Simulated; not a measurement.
# LaCsNb2O7, PBE: a self-consistent calculation at fixed positions

Program: an electronic-structure code (development build), plane waves with its own PAW datasets. The cell is disordered. It was generated, and needn't be a real material.

## Input

Lengths are in Å, energies in eV and positions fractional. Keys for the starting density, mixing and convergence are left out.

```yaml
crystal:
  lattice:
    - [7.194246, 0.01991, -0.611091]
    - [0.717117, 4.74422, 0.459471]
    - [-0.306466, -1.290433, 5.44015]
  atoms:
    - { symbol: La, position: [0.69803, 0.960112, 0.848428] }
    - { symbol: Cs, position: [0.874022, 0.363182, 0.41878] }
    - { symbol: Nb, position: [0.204682, 0.895863, 0.84359] }
    - { symbol: Nb, position: [0.389567, 0.364309, 0.147779] }
    - { symbol: O, position: [0.357211, 0.598366, 0.539553] }
    - { symbol: O, position: [0.214084, 0.810206, 0.25136] }
    - { symbol: O, position: [0.473279, 0.253787, 0.545357] }
    - { symbol: O, position: [0.993171, 0.717962, 0.113542] }
    - { symbol: O, position: [0.502912, 0.537161, 0.828691] }
    - { symbol: O, position: [0.951819, 0.387513, 0.936429] }
    - { symbol: O, position: [0.169775, 0.384413, 0.803699] }
kpoints:
  mp_grid: { grid: [3, 4, 3], shift: [0.0, 0.5, 0.5] }
magnetization:
  spin_polarized: false
scf:
  occupations: { method: fermi_dirac }
  lower_state_search: "off"
hamiltonian:
  pseudopotentials: { kind: paw }
  xc: pbe
basis:
  ecutwfc: 420
```

## Result

- Free energy: -24982.8326 eV per cell, -2271.1666 eV per atom (its zero depends on the PAW datasets)
- Energy extrapolated to zero smearing: -24982.6837 eV per cell
- Valence electrons: 88
- k-points at the start of the run: 18
- Spin: not polarised

Electrons near each atom are the smooth valence density's integral over a sphere (radii in Å: La 1.40, Cs 1.40, Nb 1.40, O 0.95). The spheres may overlap, only waves up to 11 Å⁻¹ are summed, and the values aren't ionic charges.

| Atom | Electrons |
|---|---|
| La 1 | 8.14 |
| Cs 2 | 6.74 |
| Nb 3 | 10.90 |
| Nb 4 | 10.99 |
| O 5 | 5.44 |
| O 6 | 5.41 |
| O 7 | 5.46 |
| O 8 | 5.43 |
| O 9 | 5.48 |
| O 10 | 5.42 |
| O 11 | 5.47 |

Long-wave Fourier components of the smooth valence density, as the integral over the cell of the density times exp(-iG·r), in electrons:

| h k l | d, Å | Re | Im |
|---|---|---|---|
| 1 0 0 | 7.095 | -3.08 | -18.5 |
| 0 0 1 | 5.503 | 14.1 | 9.52 |
| 0 1 0 | 4.733 | -12.3 | -1.95 |
| 1 0 -1 | 4.624 | 8.32 | -0.43 |
| 1 1 0 | 4.188 | 9.71 | 10.6 |
| 1 0 1 | 4.117 | 7.12 | -5.51 |
| 0 1 -1 | 3.833 | 2.49 | 0.68 |
| 1 -1 0 | 3.727 | -2.02 | -3.21 |
| 1 1 -1 | 3.669 | -11.2 | 3.71 |
| 2 0 0 | 3.547 | 1.06 | 7.61 |
| 0 1 1 | 3.385 | 2.25 | 7.30 |
| 2 0 -1 | 3.158 | -11.4 | -3.04 |
| 1 -1 1 | 3.138 | -7.26 | -0.55 |
| 1 1 1 | 3.075 | 1.88 | -0.60 |

This state isn't known to be the ground state.
